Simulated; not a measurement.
# Te4O8, PBE with spin-orbit coupling: a self-consistent calculation at fixed positions

Program: an electronic-structure code (development build), plane waves with its own PAW datasets. The cell is strained, with displaced atoms. It was generated, and needn't be a real material.

## Input

Lengths are in Å, energies in eV and positions fractional. Keys for the starting density, mixing and convergence are left out.

```yaml
crystal:
  lattice:
    - [4.772165, -0.007863, 0.015525]
    - [-0.007863, 4.849066, -0.001182]
    - [0.024584, -0.001871, 7.612912]
  atoms:
    - { symbol: Te, position: [0.06193, 0.047843, 0.001622] }
    - { symbol: Te, position: [0.399465, 0.597821, 0.24003] }
    - { symbol: Te, position: [0.980464, 0.96869, 0.510646] }
    - { symbol: Te, position: [0.540035, 0.464651, 0.750576] }
    - { symbol: O, position: [0.23165, 0.178262, 0.215882] }
    - { symbol: O, position: [0.253995, 0.662404, 0.491884] }
    - { symbol: O, position: [0.77306, 0.797326, 0.69736] }
    - { symbol: O, position: [0.71317, 0.301612, 0.953476] }
    - { symbol: O, position: [0.714495, 0.373802, 0.56216] }
    - { symbol: O, position: [0.73988, 0.811014, 0.290854] }
    - { symbol: O, position: [0.338889, 0.718286, 0.035445] }
    - { symbol: O, position: [0.253709, 0.179672, 0.766033] }
kpoints:
  mp_grid: { grid: [4, 4, 3], shift: [0.0, 0.0, 0.5] }
magnetization:
  noncollinear: true
  spin_orbit: true
scf:
  occupations: { method: fermi_dirac, width: 0.0777 }
hamiltonian:
  pseudopotentials: { kind: paw_fr }
  xc: pbe
basis:
  ecutwfc: 420
```

## Result

- Free energy: -32456.2051 eV per cell, -2704.6838 eV per atom (its zero depends on the PAW datasets)
- Energy extrapolated to zero smearing: -32456.2048 eV per cell
- Valence electrons: 112
- k-points at the start of the run: 26
- Spin: spinor wavefunctions, with every site's spin moment under 0.01 μB

Electrons near each atom are the smooth valence density's integral over a sphere (radii in Å: Te 1.40, O 0.95). The spheres may overlap, only waves up to 11 Å⁻¹ are summed, and the values aren't ionic charges.

| Atom | Electrons |
|---|---|
| Te 1 | 14.22 |
| Te 2 | 14.97 |
| Te 3 | 14.20 |
| Te 4 | 15.22 |
| O 5 | 5.68 |
| O 6 | 5.70 |
| O 7 | 5.78 |
| O 8 | 5.72 |
| O 9 | 5.86 |
| O 10 | 5.66 |
| O 11 | 5.94 |
| O 12 | 5.71 |

Long-wave Fourier components of the smooth valence density, as its integral over the cell times exp(-iG·r), in electrons:

| h k l | d, Å | Re | Im |
|---|---|---|---|
| 0 0 1 | 7.613 | -0.57 | 3.16 |
| 0 1 0 | 4.849 | 0.57 | 4.54 |
| 1 0 0 | 4.772 | -2.83 | -6.67 |
| 0 1 -1 | 4.091 | -10.6 | -6.98 |
| 0 1 1 | 4.089 | 15.4 | -13.2 |
| 1 0 1 | 4.055 | -17.9 | -10.6 |
| 1 0 -1 | 4.032 | 9.81 | -8.48 |
| 0 0 2 | 3.806 | -0.61 | -7.03 |
| 1 -1 0 | 3.407 | 36.2 | 1.86 |
| 1 1 0 | 3.396 | 37.9 | -6.55 |
| 1 -1 1 | 3.115 | 16.2 | 5.84 |
| 1 1 1 | 3.106 | 1.24 | -10.4 |
| 1 -1 -1 | 3.104 | -19.7 | -3.89 |
| 1 1 -1 | 3.096 | 1.21 | -14.5 |

This state isn't known to be the ground state.
